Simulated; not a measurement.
# Tb2Zn2, r2SCAN: a self-consistent calculation at fixed positions

Program: an electronic-structure code (development build), plane waves with its own PAW datasets. The cell matches entry 1527842 of the Crystallography Open Database, at 0.987 times its volume per atom.

## Input

Lengths are in Å, energies in eV and positions fractional. Keys for the starting density, mixing and convergence are left out.

```yaml
crystal:
  lattice:
    - [3.54489598, 0.0, 0.0]
    - [0.0, 7.08979197, 0.0]
    - [0.0, 0.0, 3.54489598]
  atoms:
    - { symbol: Tb, position: [0.0, 0.0, 0.0] }
    - { symbol: Tb, position: [0.0, 0.5, 0.0] }
    - { symbol: Zn, position: [0.5, 0.25, 0.5] }
    - { symbol: Zn, position: [0.5, 0.75, 0.5] }
kpoints:
  mp_grid: { grid: [5, 3, 5], shift: [0.0, 0.0, 0.0] }
magnetization:
  spin_polarized: true
scf:
  occupations: { method: cold, width: 0.0773 }
hamiltonian:
  pseudopotentials: { kind: paw }
  xc: r2scan
basis:
  ecutwfc: 500
```

## Result

- Free energy: -26566.6787 eV per cell, -6641.6697 eV per atom (its zero depends on the PAW datasets)
- Energy extrapolated to zero smearing: -26566.6799 eV per cell
- Valence electrons: 62
- k-points at the start of the run: 38 (the crystal's symmetry wasn't imposed)
- Spin: collinear
- Total spin moment of the cell: about 13.6 μB

Electrons near each atom are the smooth valence density's integral over a sphere (radii in Å: Tb 1.40, Zn 1.40). The spheres may overlap, only waves up to 11 Å⁻¹ are summed, and the values aren't ionic charges. The spin moments are the program's own, from other spheres that don't overlap.

| Atom | Electrons | Spin moment, μB |
|---|---|---|
| Tb 1 | 16.78 | 6.31 |
| Tb 2 | 16.78 | 6.31 |
| Zn 3 | 11.33 | 0.06 |
| Zn 4 | 11.33 | 0.06 |

Long-wave Fourier components of the smooth valence density, as its integral over the cell times exp(-iG·r), in electrons:

| h k l | d, Å | Re | Im |
|---|---|---|---|
| 0 2 0 | 3.545 | 7.31 | 0.00 |
| 0 0 1 | 3.545 | 7.28 | 0.00 |
| 1 0 0 | 3.545 | 7.28 | 0.00 |
| 0 2 1 | 2.507 | 34.6 | 0.00 |
| 0 2 -1 | 2.507 | 34.6 | 0.00 |
| 1 2 0 | 2.507 | 34.6 | 0.00 |
| 1 -2 0 | 2.507 | 34.6 | 0.00 |
| 1 0 1 | 2.507 | 34.6 | 0.00 |
| 1 0 -1 | 2.507 | 34.6 | 0.00 |
| 1 2 1 | 2.047 | 2.94 | 0.00 |
| 1 2 -1 | 2.047 | 2.94 | 0.00 |
| 1 -2 1 | 2.047 | 2.94 | 0.00 |
| 1 -2 -1 | 2.047 | 2.94 | 0.00 |
| 0 4 0 | 1.772 | 24.1 | 0.00 |

This state isn't known to be the ground state. An open f shell has many self-consistent states, and a run often ends in a higher one.
